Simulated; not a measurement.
# Np2O4, PBE: a self-consistent calculation at fixed positions

Program: an electronic-structure code (development build), plane waves with its own PAW datasets. The cell is a known structure type with other elements put in, at an estimated volume. It was generated, and needn't be a real material.

## Input

Lengths are in Å, energies in eV and positions fractional. Keys for the starting density, mixing and convergence are left out.

```yaml
crystal:
  lattice:
    - [2.7608972, 2.7608972, 0.0]
    - [-2.7608972, 2.7608972, 0.0]
    - [0.0, 0.0, 5.52179439]
  atoms:
    - { symbol: Np, position: [0.0, 0.0, 0.0], spin: 3.0 }
    - { symbol: Np, position: [0.5, 0.5, 0.5], spin: 3.0 }
    - { symbol: O, position: [0.5, 0.0, 0.25] }
    - { symbol: O, position: [0.0, 0.5, 0.75] }
    - { symbol: O, position: [0.5, 0.0, 0.75] }
    - { symbol: O, position: [0.0, 0.5, 0.25] }
kpoints:
  mp_grid: { grid: [5, 5, 3], shift: [0.0, 0.0, 0.0] }
magnetization:
  spin_polarized: true
scf:
  occupations: { method: fermi_dirac, width: 0.0516 }
hamiltonian:
  pseudopotentials: { kind: paw }
  xc: pbe
basis:
  ecutwfc: 420
```

## Result

- Free energy: -31407.8064 eV per cell, -5234.6344 eV per atom (its zero depends on the PAW datasets)
- Energy extrapolated to zero smearing: -31407.7543 eV per cell
- Valence electrons: 54
- k-points at the start of the run: 12
- Spin: collinear
- Total spin moment of the cell: about 6.0 μB

Electrons near each atom are the smooth valence density's integral over a sphere (radii in Å: Np 1.40, O 0.95). The spheres may overlap, only waves up to 11 Å⁻¹ are summed, and the values aren't ionic charges. The spin moments are the program's own, from other spheres that don't overlap.

| Atom | Electrons | Spin moment, μB |
|---|---|---|
| Np 1 | 12.05 | 2.77 |
| Np 2 | 12.05 | 2.77 |
| O 3 | 5.68 | -0.09 |
| O 4 | 5.68 | -0.09 |
| O 5 | 5.68 | -0.09 |
| O 6 | 5.68 | -0.09 |

Long-wave Fourier components of the smooth valence density, as the integral over the cell of the density times exp(-iG·r), in electrons:

| h k l | d, Å | Re | Im |
|---|---|---|---|
| 1 0 1 | 3.188 | 14.2 | 0.00 |
| 1 0 -1 | 3.188 | 14.2 | 0.00 |
| 0 1 1 | 3.188 | 14.2 | 0.00 |
| 0 1 -1 | 3.188 | 14.2 | 0.00 |
| 1 -1 0 | 2.761 | -5.58 | 0.00 |
| 1 1 0 | 2.761 | -5.58 | 0.00 |
| 0 0 2 | 2.761 | -5.58 | 0.00 |
| 0 2 0 | 1.952 | 17.1 | 0.00 |
| 2 0 0 | 1.952 | 17.1 | 0.00 |
| 1 1 2 | 1.952 | 17.1 | 0.00 |
| 1 1 -2 | 1.952 | 17.1 | 0.00 |
| 1 -1 2 | 1.952 | 17.1 | 0.00 |
| 1 -1 -2 | 1.952 | 17.1 | 0.00 |
| 2 -1 1 | 1.665 | 2.98 | 0.00 |

This state isn't known to be the ground state. An open f shell has many self-consistent states, and a run often ends in a higher one.
